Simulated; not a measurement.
# Si2NbAu2, PBE: a self-consistent calculation at fixed positions

Program: an electronic-structure code (development build), plane waves with its own PAW datasets. The cell is a known structure type with other elements put in, at an estimated volume. It was generated, and needn't be a real material.

## Input

Lengths are in Å, energies in eV and positions fractional. Keys for the starting density, mixing and convergence are left out.

```yaml
crystal:
  lattice:
    - [0.0, 4.022561, 0.0]
    - [4.022561, 0.0, 0.0]
    - [2.01128, 2.01128, -4.839852]
  atoms:
    - { symbol: Si, position: [0.39, 0.39, 0.22] }
    - { symbol: Si, position: [0.61, 0.61, 0.78] }
    - { symbol: Nb, position: [0.0, 0.0, 0.0] }
    - { symbol: Au, position: [0.75, 0.25, 0.5] }
    - { symbol: Au, position: [0.25, 0.75, 0.5] }
kpoints:
  mp_grid: { grid: [5, 5, 4], shift: [0.0, 0.0, 0.5] }
magnetization:
  spin_polarized: false
scf:
  occupations: { method: methfessel_paxton, width: 0.0311 }
  lower_state_search: "off"
hamiltonian:
  pseudopotentials: { kind: paw }
  xc: pbe
basis:
  ecutwfc: 420
```

## Result

- Free energy: -32121.1957 eV per cell, -6424.2391 eV per atom (its zero depends on the PAW datasets)
- Energy extrapolated to zero smearing: -32121.1958 eV per cell
- Valence electrons: 59
- k-points at the start of the run: 30
- Spin: not polarised

Electrons near each atom are the smooth valence density's integral over a sphere (radii in Å: Si 1.40, Nb 1.40, Au 1.40). The spheres may overlap, only waves up to 11 Å⁻¹ are summed, and the values aren't ionic charges.

| Atom | Electrons |
|---|---|
| Si 1 | 4.09 |
| Si 2 | 4.09 |
| Nb 3 | 11.11 |
| Au 4 | 18.30 |
| Au 5 | 18.30 |

Long-wave Fourier components of the smooth valence density, as its integral over the cell times exp(-iG·r), in electrons:

| h k l | d, Å | Re | Im |
|---|---|---|---|
| 0 0 1 | 4.840 | -20.3 | 0.00 |
| 0 1 0 | 3.715 | 5.57 | 0.00 |
| 0 1 1 | 3.715 | 5.57 | 0.00 |
| 1 0 0 | 3.715 | 5.57 | 0.00 |
| 1 0 1 | 3.715 | 5.57 | 0.00 |
| 1 1 1 | 2.844 | -14.1 | 0.00 |
| 1 -1 0 | 2.844 | -14.1 | 0.00 |
| 0 1 2 | 2.517 | 5.83 | 0.00 |
| 1 0 2 | 2.517 | 5.83 | 0.00 |
| 0 1 -1 | 2.517 | 5.83 | 0.00 |
| 1 0 -1 | 2.517 | 5.83 | 0.00 |
| 1 1 2 | 2.452 | 24.3 | 0.00 |
| 1 -1 1 | 2.452 | 24.3 | 0.00 |
| 1 -1 -1 | 2.452 | 24.3 | 0.00 |

This state isn't known to be the ground state.
